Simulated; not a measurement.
# Yb2S6La2, r2SCAN: a self-consistent calculation at fixed positions

Program: an electronic-structure code (development build), plane waves with its own PAW datasets. The cell matches entry 1532896 of the Crystallography Open Database, at 1.046 times its volume per atom.

## Input

Lengths are in Å, energies in eV and positions fractional. Keys for the starting density, mixing and convergence are left out.

```yaml
crystal:
  lattice:
    - [1.99126621, 6.41053947, 0.0]
    - [1.99126621, -6.41053947, 0.0]
    - [0.0, 0.0, -9.65640794]
  atoms:
    - { symbol: Yb, position: [0.0, 0.0, 0.0] }
    - { symbol: Yb, position: [0.0, 0.0, 0.5] }
    - { symbol: S, position: [0.3585, 0.6415, 0.9389] }
    - { symbol: S, position: [0.6415, 0.3585, 0.4389] }
    - { symbol: S, position: [0.6415, 0.3585, 0.0611] }
    - { symbol: S, position: [0.3585, 0.6415, 0.5611] }
    - { symbol: S, position: [0.0835, 0.9165, 0.75] }
    - { symbol: S, position: [0.9165, 0.0835, 0.25] }
    - { symbol: La, position: [0.74651, 0.25349, 0.75] }
    - { symbol: La, position: [0.25349, 0.74651, 0.25] }
kpoints:
  mp_grid: { grid: [5, 5, 2], shift: [0.5, 0.5, 0.5] }
magnetization:
  spin_polarized: false
scf:
  occupations: { method: gaussian, width: 0.0153 }
  lower_state_search: standard
hamiltonian:
  pseudopotentials: { kind: paw }
  xc: r2scan
basis:
  ecutwfc: 500
```

## Result

- Free energy: -45598.2896 eV per cell, -4559.8290 eV per atom (its zero depends on the PAW datasets)
- Energy extrapolated to zero smearing: -45598.2880 eV per cell
- Valence electrons: 106
- k-points at the start of the run: 9
- Spin: not polarised

Electrons near each atom are the smooth valence density's integral over a sphere (radii in Å: Yb 1.40, S 1.32, La 1.40). The spheres may overlap, only waves up to 11 Å⁻¹ are summed, and the values aren't ionic charges.

| Atom | Electrons |
|---|---|
| Yb 1 | 22.00 |
| Yb 2 | 22.00 |
| S 3 | 5.35 |
| S 4 | 5.35 |
| S 5 | 5.35 |
| S 6 | 5.35 |
| S 7 | 5.44 |
| S 8 | 5.44 |
| La 9 | 8.07 |
| La 10 | 8.07 |

Long-wave Fourier components of the smooth valence density, as its integral over the cell times exp(-iG·r), in electrons:

| h k l | d, Å | Re | Im |
|---|---|---|---|
| 1 -1 0 | 6.410 | 27.3 | 0.00 |
| 1 -1 1 | 5.341 | 1.99 | 0.00 |
| 1 -1 -1 | 5.341 | -1.99 | 0.00 |
| 0 0 2 | 4.828 | 30.2 | 0.00 |
| 1 -1 2 | 3.857 | 42.3 | 0.00 |
| 1 -1 -2 | 3.857 | 42.3 | 0.00 |
| 0 1 0 | 3.803 | 33.6 | 0.00 |
| 1 0 0 | 3.803 | 33.6 | 0.00 |
| 0 1 1 | 3.539 | 2.61 | 0.00 |
| 0 1 -1 | 3.539 | -2.61 | 0.00 |
| 1 0 1 | 3.539 | -2.61 | 0.00 |
| 1 0 -1 | 3.539 | 2.61 | 0.00 |
| 2 -2 0 | 3.205 | 28.9 | 0.00 |
| 2 -2 1 | 3.042 | 5.67 | 0.00 |

This state isn't known to be the ground state.
